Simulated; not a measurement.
# TeS, a composed functional: a self-consistent calculation at fixed positions

Program: an electronic-structure code (development build), plane waves with its own PAW datasets. The cell is a known structure type with other elements put in, then strained and with its atoms displaced. It was generated, and needn't be a real material.

## Input

Lengths are in Å, energies in eV and positions fractional. Keys for the starting density, mixing and convergence are left out.

```yaml
crystal:
  lattice:
    - [0.009754, 3.275844, 3.311424]
    - [3.370594, -0.016168, 3.337346]
    - [3.30431, 3.235483, 0.050116]
  atoms:
    - { symbol: Te, position: [0.011361, 0.973686, 0.029447] }
    - { symbol: S, position: [0.485256, 0.452079, 0.47329] }
kpoints:
  mp_grid: { grid: [3, 3, 3], shift: [0, 0, 0] }
magnetization:
  spin_polarized: false
scf:
  occupations: { method: fermi_dirac }
hamiltonian:
  pseudopotentials: { kind: paw }
  xc:
    exchange: pbe
    correlation: pbe
    exx: { coeff: 0.27, omega: 0.324 }
basis:
  ecutwfc: 420
```

## Result

The hybrid ran on the mesh above. Its free energy and density were then corrected to a 5×5×5 mesh, by adding the change that a PBE run showed between the two meshes.

- Free energy: -7885.0187 eV per cell, -3942.5093 eV per atom (its zero depends on the PAW datasets)
- Valence electrons: 22
- k-points at the start of the run: 14
- Spin: not polarised

Electrons near each atom are the smooth valence density's integral over a sphere (radii in Å: Te 1.40, S 1.32). The spheres may overlap, only waves up to 11 Å⁻¹ are summed, and the values aren't ionic charges.

| Atom | Electrons |
|---|---|
| Te 1 | 13.68 |
| S 2 | 4.84 |

Long-wave Fourier components of the smooth valence density, as its integral over the cell times exp(-iG·r), in electrons:

| h k l | d, Å | Re | Im |
|---|---|---|---|
| 0 1 0 | 3.849 | 7.57 | 0.79 |
| 1 1 1 | 3.825 | 8.01 | -2.88 |
| 1 0 0 | 3.810 | 7.52 | -1.12 |
| 0 0 1 | 3.748 | 7.34 | -2.59 |
| 0 1 1 | 3.332 | 12.7 | 1.15 |
| 1 1 0 | 3.299 | 12.6 | 2.05 |
| 1 0 1 | 3.263 | 12.4 | -1.76 |
| 1 2 1 | 2.372 | 8.22 | 1.61 |
| 1 -1 0 | 2.352 | 8.56 | -2.02 |
| 2 1 1 | 2.329 | 8.16 | -0.35 |
| 1 0 -1 | 2.317 | 8.45 | 0.71 |
| 1 1 2 | 2.311 | 7.83 | -1.08 |
| 0 1 -1 | 2.311 | 8.07 | 2.64 |
| 0 2 1 | 2.024 | 5.49 | 0.37 |

This state isn't known to be the ground state.
